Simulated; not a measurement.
# Pr2, r2SCAN +U: a self-consistent calculation at fixed positions

Program: an electronic-structure code (development build), plane waves with its own PAW datasets. The cell is a known structure type with other elements put in, at an estimated volume. It was generated, and needn't be a real material.

## Input

Lengths are in Å, energies in eV and positions fractional. Keys for the starting density, mixing and convergence are left out.

```yaml
crystal:
  lattice:
    - [1.878536, 3.253718, 0.0]
    - [-1.878536, 3.253718, 0.0]
    - [0.0, 0.0, 5.960409]
  atoms:
    - { symbol: Pr, position: [0.3333, 0.3334, 0.25], spin: 2.0 }
    - { symbol: Pr, position: [0.6666, 0.6667, 0.75], spin: -2.0 }
kpoints:
  mp_grid: { grid: [6, 6, 3], shift: [0.0, 0.0, 0.0] }
magnetization:
  spin_polarized: true
scf:
  occupations: { method: fermi_dirac }
hamiltonian:
  pseudopotentials: { kind: paw }
  xc: r2scan
  hubbard:
    projectors: all-electron-ortho-atomic
    sites: [{ species: Pr, l: f, u_eff: 6.4 }]
basis:
  ecutwfc: 500
```

## Result

- Free energy: -13896.5547 eV per cell, -6948.2773 eV per atom (its zero depends on the PAW datasets)
- Energy extrapolated to zero smearing: -13896.5230 eV per cell
- Valence electrons: 26
- k-points at the start of the run: 56 (the crystal's symmetry wasn't imposed)
- Spin: collinear
- Total spin moment of the cell: about 0.0 μB

Electrons near each atom are the smooth valence density's integral over a sphere (radii in Å: Pr 1.40). The spheres may overlap, only waves up to 11 Å⁻¹ are summed, and the values aren't ionic charges. The spin moments are the program's own, from other spheres that don't overlap.

| Atom | Electrons | Spin moment, μB |
|---|---|---|
| Pr 1 | 10.39 | 2.31 |
| Pr 2 | 10.39 | -2.31 |

Long-wave Fourier components of the smooth valence density, as its integral over the cell times exp(-iG·r), in electrons:

| h k l | d, Å | Re | Im |
|---|---|---|---|
| 0 1 0 | 3.254 | -6.14 | 0.00 |
| 1 0 0 | 3.254 | -6.14 | 0.00 |
| 1 1 0 | 3.254 | -6.14 | 0.00 |
| 0 0 2 | 2.980 | -10.9 | 0.00 |
| 0 1 1 | 2.856 | -8.87 | 0.00 |
| 0 1 -1 | 2.856 | 8.87 | 0.00 |
| 1 0 1 | 2.856 | -8.87 | 0.00 |
| 1 0 -1 | 2.856 | 8.87 | 0.00 |
| 1 1 1 | 2.856 | 8.87 | 0.00 |
| 1 1 -1 | 2.856 | -8.87 | 0.00 |
| 0 1 2 | 2.198 | 3.22 | 0.00 |
| 0 1 -2 | 2.198 | 3.22 | 0.00 |
| 1 0 2 | 2.198 | 3.22 | 0.00 |
| 1 0 -2 | 2.198 | 3.22 | 0.00 |

This state isn't known to be the ground state. An open f shell has many self-consistent states, and a run often ends in a higher one.
